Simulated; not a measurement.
# Ce3Ni3Mg3, PBE: a self-consistent calculation at fixed positions

Program: an electronic-structure code (development build), plane waves with its own PAW datasets. The cell is a known structure type with other elements put in, then strained and with its atoms displaced. It was generated, and needn't be a real material.

## Input

Lengths are in Å, energies in eV and positions fractional. Keys for the starting density, mixing and convergence are left out.

```yaml
crystal:
  lattice:
    - [3.746866, 6.444767, -0.03615]
    - [-3.815346, 6.484304, -0.030941]
    - [-0.002786, -0.020717, 3.996434]
  atoms:
    - { symbol: Ce, position: [0.553085, 0.413321, 0.483794] }
    - { symbol: Ce, position: [0.347323, 0.021516, 0.545606] }
    - { symbol: Ce, position: [0.924681, 0.584085, 0.463465] }
    - { symbol: Ni, position: [0.974299, 0.030914, 0.533915] }
    - { symbol: Mg, position: [0.212519, 0.77073, 0.076811] }
    - { symbol: Mg, position: [0.717588, 0.008363, 0.995549] }
    - { symbol: Mg, position: [0.965315, 0.26706, 0.09688] }
    - { symbol: Ni, position: [0.386778, 0.337233, 0.990352] }
    - { symbol: Ni, position: [0.66272, 0.664288, 0.022395] }
kpoints:
  mp_grid: { grid: [3, 3, 5], shift: [0.5, 0.5, 0.0] }
magnetization:
  spin_polarized: false
scf:
  occupations: { method: fermi_dirac, width: 0.0479 }
  lower_state_search: "off"
hamiltonian:
  pseudopotentials: { kind: paw }
  xc: pbe
basis:
  ecutwfc: 420
```

## Result

- Free energy: -43017.6378 eV per cell, -4779.7375 eV per atom (its zero depends on the PAW datasets)
- Energy extrapolated to zero smearing: -43017.5665 eV per cell
- Valence electrons: 120
- k-points at the start of the run: 23
- Spin: not polarised

Electrons near each atom are the smooth valence density's integral over a sphere (radii in Å: Ce 1.40, Ni 1.38, Mg 1.40). The spheres may overlap, only waves up to 11 Å⁻¹ are summed, and the values aren't ionic charges.

| Atom | Electrons |
|---|---|
| Ce 1 | 9.51 |
| Ce 2 | 9.37 |
| Ce 3 | 9.47 |
| Ni 4 | 17.52 |
| Mg 5 | 9.02 |
| Mg 6 | 9.07 |
| Mg 7 | 9.23 |
| Ni 8 | 17.64 |
| Ni 9 | 17.65 |

Long-wave Fourier components of the smooth valence density, as its integral over the cell times exp(-iG·r), in electrons:

| h k l | d, Å | Re | Im |
|---|---|---|---|
| 0 1 0 | 6.558 | 1.41 | -5.14 |
| 1 0 0 | 6.497 | -1.77 | 7.84 |
| 1 1 0 | 6.464 | 8.30 | -2.43 |
| 0 0 1 | 3.996 | 17.4 | -6.43 |
| 1 -1 0 | 3.781 | 29.3 | -2.89 |
| 1 2 0 | 3.761 | 30.8 | -4.39 |
| 2 1 0 | 3.727 | 25.8 | -20.0 |
| 0 1 -1 | 3.419 | -19.8 | -3.34 |
| 1 1 -1 | 3.415 | -8.01 | 7.01 |
| 1 0 -1 | 3.414 | -24.1 | 5.99 |
| 0 1 1 | 3.406 | -14.1 | 10.6 |
| 1 0 1 | 3.394 | -21.7 | -0.29 |
| 1 1 1 | 3.383 | -18.8 | 6.03 |
| 0 2 0 | 3.279 | 2.97 | -3.85 |

This state isn't known to be the ground state.
